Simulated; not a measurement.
# P2Tl2O8, PBE: a self-consistent calculation at fixed positions

Program: an electronic-structure code (development build), plane waves with its own PAW datasets. The cell is a known structure type with other elements put in, at an estimated volume, with no exact symmetry. It was generated, and needn't be a real material.

## Input

Lengths are in Å, energies in eV and positions fractional. Keys for the starting density, mixing and convergence are left out.

```yaml
crystal:
  lattice:
    - [2.65807319, 3.9289765, 0.00142544]
    - [2.66487869, -3.93356068, -0.01079574]
    - [0.01228157, -0.01078881, -6.94566318]
  atoms:
    - { symbol: P, position: [0.36838, 0.661586, 0.742796] }
    - { symbol: P, position: [0.664915, 0.360818, 0.262707] }
    - { symbol: Tl, position: [0.991367, 0.998541, 0.002753] }
    - { symbol: Tl, position: [0.005936, 0.999245, 0.490707] }
    - { symbol: O, position: [0.736597, 0.765018, 0.748495] }
    - { symbol: O, position: [0.284302, 0.229763, 0.251644] }
    - { symbol: O, position: [0.755129, 0.708325, 0.237969] }
    - { symbol: O, position: [0.211176, 0.295512, 0.750737] }
    - { symbol: O, position: [0.245436, 0.744256, 0.930571] }
    - { symbol: O, position: [0.731062, 0.232528, 0.442992] }
    - { symbol: O, position: [0.739687, 0.232797, 0.060548] }
    - { symbol: O, position: [0.260543, 0.756945, 0.567184] }
kpoints:
  mp_grid: { grid: [4, 4, 3], shift: [0.0, 0.5, 0.5] }
magnetization:
  spin_polarized: true
scf:
  occupations: { method: fermi_dirac }
hamiltonian:
  pseudopotentials: { kind: paw }
  xc: pbe
basis:
  ecutwfc: 420
```

## Result

- Free energy: -28935.6812 eV per cell, -2411.3068 eV per atom (its zero depends on the PAW datasets)
- Energy extrapolated to zero smearing: -28935.6812 eV per cell
- Valence electrons: 84
- k-points at the start of the run: 24
- Spin: collinear, with every site's spin moment under 0.01 μB

Electrons near each atom are the smooth valence density's integral over a sphere (radii in Å: P 1.39, Tl 1.40, O 0.95). The spheres may overlap, only waves up to 11 Å⁻¹ are summed, and the values aren't ionic charges.

| Atom | Electrons |
|---|---|
| P 1 | 9.41 |
| P 2 | 9.02 |
| Tl 3 | 11.63 |
| Tl 4 | 11.55 |
| O 5 | 5.83 |
| O 6 | 5.81 |
| O 7 | 5.90 |
| O 8 | 5.84 |
| O 9 | 5.92 |
| O 10 | 5.99 |
| O 11 | 5.86 |
| O 12 | 6.03 |

Long-wave Fourier components of the smooth valence density, as its integral over the cell times exp(-iG·r), in electrons:

| h k l | d, Å | Re | Im |
|---|---|---|---|
| 0 0 1 | 6.946 | -0.12 | -0.12 |
| 0 1 0 | 4.411 | 14.7 | 0.42 |
| 1 0 0 | 4.404 | 13.8 | 0.59 |
| 1 -1 0 | 3.931 | 14.2 | 0.72 |
| 0 1 1 | 3.732 | -12.0 | -0.65 |
| 1 0 1 | 3.721 | 12.1 | 2.03 |
| 1 0 -1 | 3.717 | -10.4 | 0.05 |
| 0 1 -1 | 3.716 | 11.3 | 1.53 |
| 0 0 2 | 3.473 | 5.78 | 0.02 |
| 1 -1 -1 | 3.426 | 10.4 | 2.07 |
| 1 -1 1 | 3.417 | -9.53 | -0.45 |
| 0 1 2 | 2.735 | 16.7 | -0.32 |
| 1 0 2 | 2.729 | 14.0 | 1.12 |
| 1 0 -2 | 2.725 | 12.4 | -0.12 |

This state isn't known to be the ground state.
